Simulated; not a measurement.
# Se3RbCa, B3LYP5: a self-consistent calculation at fixed positions

Program: an electronic-structure code (development build), plane waves with its own PAW datasets. The cell is a known structure type with other elements put in, at an estimated volume. It was generated, and needn't be a real material.

## Input

Lengths are in Å, energies in eV and positions fractional. Keys for the starting density, mixing and convergence are left out.

```yaml
crystal:
  lattice:
    - [5.001245, 0.0, 0.0]
    - [0.0, 5.001245, 0.0]
    - [0.0, 0.0, 5.001245]
  atoms:
    - { symbol: Se, position: [0.0, 0.5, 0.5] }
    - { symbol: Se, position: [0.5, 0.0, 0.5] }
    - { symbol: Se, position: [0.5, 0.5, 0.0] }
    - { symbol: Rb, position: [0.0, 0.0, 0.0] }
    - { symbol: Ca, position: [0.5, 0.5, 0.5] }
kpoints:
  mp_grid: { grid: [2, 2, 2], shift: [0, 0, 0] }
magnetization:
  spin_polarized: false
scf:
  occupations: { method: methfessel_paxton, width: 0.0722 }
hamiltonian:
  pseudopotentials: { kind: paw }
  xc: b3lyp5
basis:
  ecutwfc: 420
```

## Result

The hybrid ran on the mesh above. Its free energy and density were then corrected to a 4×4×4 mesh, by adding the change that a BLYP run showed between the two meshes.

- Free energy: -21523.3648 eV per cell, -4304.6730 eV per atom (its zero depends on the PAW datasets)
- Valence electrons: 67
- k-points at the start of the run: 4
- Spin: not polarised

Electrons near each atom are the smooth valence density's integral over a sphere (radii in Å: Se 1.40, Rb 1.40, Ca 1.40). The spheres may overlap, only waves up to 11 Å⁻¹ are summed, and the values aren't ionic charges.

| Atom | Electrons |
|---|---|
| Se 1 | 15.02 |
| Se 2 | 15.02 |
| Se 3 | 15.02 |
| Rb 4 | 7.52 |
| Ca 5 | 9.21 |

Long-wave Fourier components of the smooth valence density, as its integral over the cell times exp(-iG·r), in electrons:

| h k l | d, Å | Re | Im |
|---|---|---|---|
| 0 0 1 | 5.001 | -15.1 | 0.00 |
| 0 1 0 | 5.001 | -15.1 | 0.00 |
| 1 0 0 | 5.001 | -15.1 | 0.00 |
| 0 1 1 | 3.536 | -0.52 | 0.00 |
| 0 1 -1 | 3.536 | -0.52 | 0.00 |
| 1 0 1 | 3.536 | -0.52 | 0.00 |
| 1 0 -1 | 3.536 | -0.52 | 0.00 |
| 1 1 0 | 3.536 | -0.52 | 0.00 |
| 1 -1 0 | 3.536 | -0.52 | 0.00 |
| 1 1 1 | 2.888 | 30.3 | 0.00 |
| 1 1 -1 | 2.888 | 30.3 | 0.00 |
| 1 -1 1 | 2.888 | 30.3 | 0.00 |
| 1 -1 -1 | 2.888 | 30.3 | 0.00 |
| 0 0 2 | 2.501 | 36.5 | 0.00 |

This state isn't known to be the ground state.
